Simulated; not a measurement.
# Cr8Ti4, r2SCAN: a self-consistent calculation at fixed positions

Program: an electronic-structure code (development build), plane waves with its own PAW datasets. The cell is strained, with displaced atoms. It was generated, and needn't be a real material.

## Input

Lengths are in Å, energies in eV and positions fractional. Keys for the starting density, mixing and convergence are left out.

```yaml
crystal:
  lattice:
    - [4.795669, 0.175681, 0.069441]
    - [-2.24569, 4.168497, 0.220177]
    - [0.112708, 0.47772, 7.902386]
  atoms:
    - { symbol: Cr, position: [0.829466, 0.670692, 0.245806] }
    - { symbol: Cr, position: [0.164623, 0.830618, 0.747891] }
    - { symbol: Cr, position: [0.334867, 0.167301, 0.248405] }
    - { symbol: Cr, position: [0.160763, 0.327256, 0.761479] }
    - { symbol: Cr, position: [0.823175, 0.164449, 0.2451] }
    - { symbol: Cr, position: [0.661687, 0.821947, 0.754258] }
    - { symbol: Cr, position: [0.00118, 0.993284, 0.008723] }
    - { symbol: Cr, position: [0.000204, 0.989127, 0.502145] }
    - { symbol: Ti, position: [0.336906, 0.672439, 0.061094] }
    - { symbol: Ti, position: [0.66888, 0.339282, 0.556649] }
    - { symbol: Ti, position: [0.329251, 0.659666, 0.435786] }
    - { symbol: Ti, position: [0.663529, 0.326456, 0.936547] }
kpoints:
  mp_grid: { grid: [4, 4, 3], shift: [0.5, 0.0, 0.0] }
magnetization:
  spin_polarized: false
scf:
  occupations: { method: fermi_dirac }
  lower_state_search: "off"
hamiltonian:
  pseudopotentials: { kind: paw }
  xc: r2scan
basis:
  ecutwfc: 500
```

## Result

- Free energy: -37077.2202 eV per cell, -3089.7684 eV per atom (its zero depends on the PAW datasets)
- Energy extrapolated to zero smearing: -37077.0714 eV per cell
- Valence electrons: 160
- k-points at the start of the run: 24
- Spin: not polarised

Electrons near each atom are the smooth valence density's integral over a sphere (radii in Å: Cr 1.40, Ti 1.40). The spheres may overlap, only waves up to 11 Å⁻¹ are summed, and the values aren't ionic charges.

| Atom | Electrons |
|---|---|
| Cr 1 | 14.07 |
| Cr 2 | 14.04 |
| Cr 3 | 13.96 |
| Cr 4 | 13.95 |
| Cr 5 | 14.04 |
| Cr 6 | 13.91 |
| Cr 7 | 14.12 |
| Cr 8 | 13.95 |
| Ti 9 | 11.01 |
| Ti 10 | 10.95 |
| Ti 11 | 10.96 |
| Ti 12 | 11.01 |

Long-wave Fourier components of the smooth valence density, as its integral over the cell times exp(-iG·r), in electrons:

| h k l | d, Å | Re | Im |
|---|---|---|---|
| 0 0 1 | 7.858 | 1.90 | -0.91 |
| 1 0 0 | 4.295 | 14.9 | 0.51 |
| 0 1 0 | 4.225 | 15.5 | 1.66 |
| 1 -1 0 | 4.045 | 15.7 | -1.56 |
| 0 0 2 | 3.929 | -18.6 | -0.30 |
| 0 1 1 | 3.920 | -6.70 | -1.89 |
| 1 0 1 | 3.903 | 7.79 | 0.73 |
| 1 -1 -1 | 3.653 | 7.33 | 1.38 |
| 1 0 -1 | 3.647 | -7.86 | -0.75 |
| 0 1 -1 | 3.550 | 8.25 | 0.26 |
| 1 -1 1 | 3.542 | -7.00 | 1.44 |
| 0 1 2 | 3.064 | 0.40 | -2.09 |
| 1 0 2 | 3.022 | 0.93 | -2.04 |
| 1 -1 -2 | 2.873 | 0.71 | -0.42 |

This state isn't known to be the ground state.
